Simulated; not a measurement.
# SmSnPd2, r2SCAN: a self-consistent calculation at fixed positions

Program: an electronic-structure code (development build), plane waves with its own PAW datasets. The cell is a known structure type with other elements put in, at an estimated volume. It was generated, and needn't be a real material.

## Input

Lengths are in Å, energies in eV and positions fractional. Keys for the starting density, mixing and convergence are left out.

```yaml
crystal:
  lattice:
    - [0.0, 3.38088229, 3.38088229]
    - [3.38088229, 0.0, 3.38088229]
    - [3.38088229, 3.38088229, 0.0]
  atoms:
    - { symbol: Sm, position: [0.0, 0.0, 0.0] }
    - { symbol: Sn, position: [0.5, 0.5, 0.5] }
    - { symbol: Pd, position: [0.25, 0.25, 0.25] }
    - { symbol: Pd, position: [0.75, 0.75, 0.75] }
kpoints:
  mp_grid: { grid: [5, 5, 5], shift: [0.0, 0.0, 0.0] }
magnetization:
  spin_polarized: false
scf:
  occupations: { method: fermi_dirac }
  lower_state_search: standard
hamiltonian:
  pseudopotentials: { kind: paw }
  xc: r2scan
basis:
  ecutwfc: 500
```

## Result

- Free energy: -28266.3634 eV per cell, -7066.5909 eV per atom (its zero depends on the PAW datasets)
- Energy extrapolated to zero smearing: -28266.2576 eV per cell
- Valence electrons: 66
- k-points at the start of the run: 63 (the crystal's symmetry wasn't imposed)
- Spin: not polarised

Electrons near each atom are the smooth valence density's integral over a sphere (radii in Å: Sm 1.40, Sn 1.40, Pd 1.40). The spheres may overlap, only waves up to 11 Å⁻¹ are summed, and the values aren't ionic charges.

| Atom | Electrons |
|---|---|
| Sm 1 | 13.83 |
| Sn 2 | 12.33 |
| Pd 3 | 17.35 |
| Pd 4 | 17.35 |

Long-wave Fourier components of the smooth valence density, as the integral over the cell of the density times exp(-iG·r), in electrons:

| h k l | d, Å | Re | Im |
|---|---|---|---|
| 0 0 1 | 3.904 | 0.85 | 0.00 |
| 0 1 0 | 3.904 | 0.85 | 0.00 |
| 1 0 0 | 3.904 | 0.85 | 0.00 |
| 1 1 1 | 3.904 | 0.85 | 0.00 |
| 0 1 1 | 3.381 | -6.88 | 0.00 |
| 1 0 1 | 3.381 | -6.88 | 0.00 |
| 1 1 0 | 3.381 | -6.88 | 0.00 |
| 1 2 1 | 2.391 | 31.9 | 0.00 |
| 2 1 1 | 2.391 | 31.9 | 0.00 |
| 0 1 -1 | 2.391 | 31.9 | 0.00 |
| 1 0 -1 | 2.391 | 31.9 | 0.00 |
| 1 1 2 | 2.391 | 31.9 | 0.00 |
| 1 -1 0 | 2.391 | 31.9 | 0.00 |
| 0 1 2 | 2.039 | -0.08 | 0.00 |

This state isn't known to be the ground state. Spin polarisation was switched off, and a magnetic state may lie much lower.
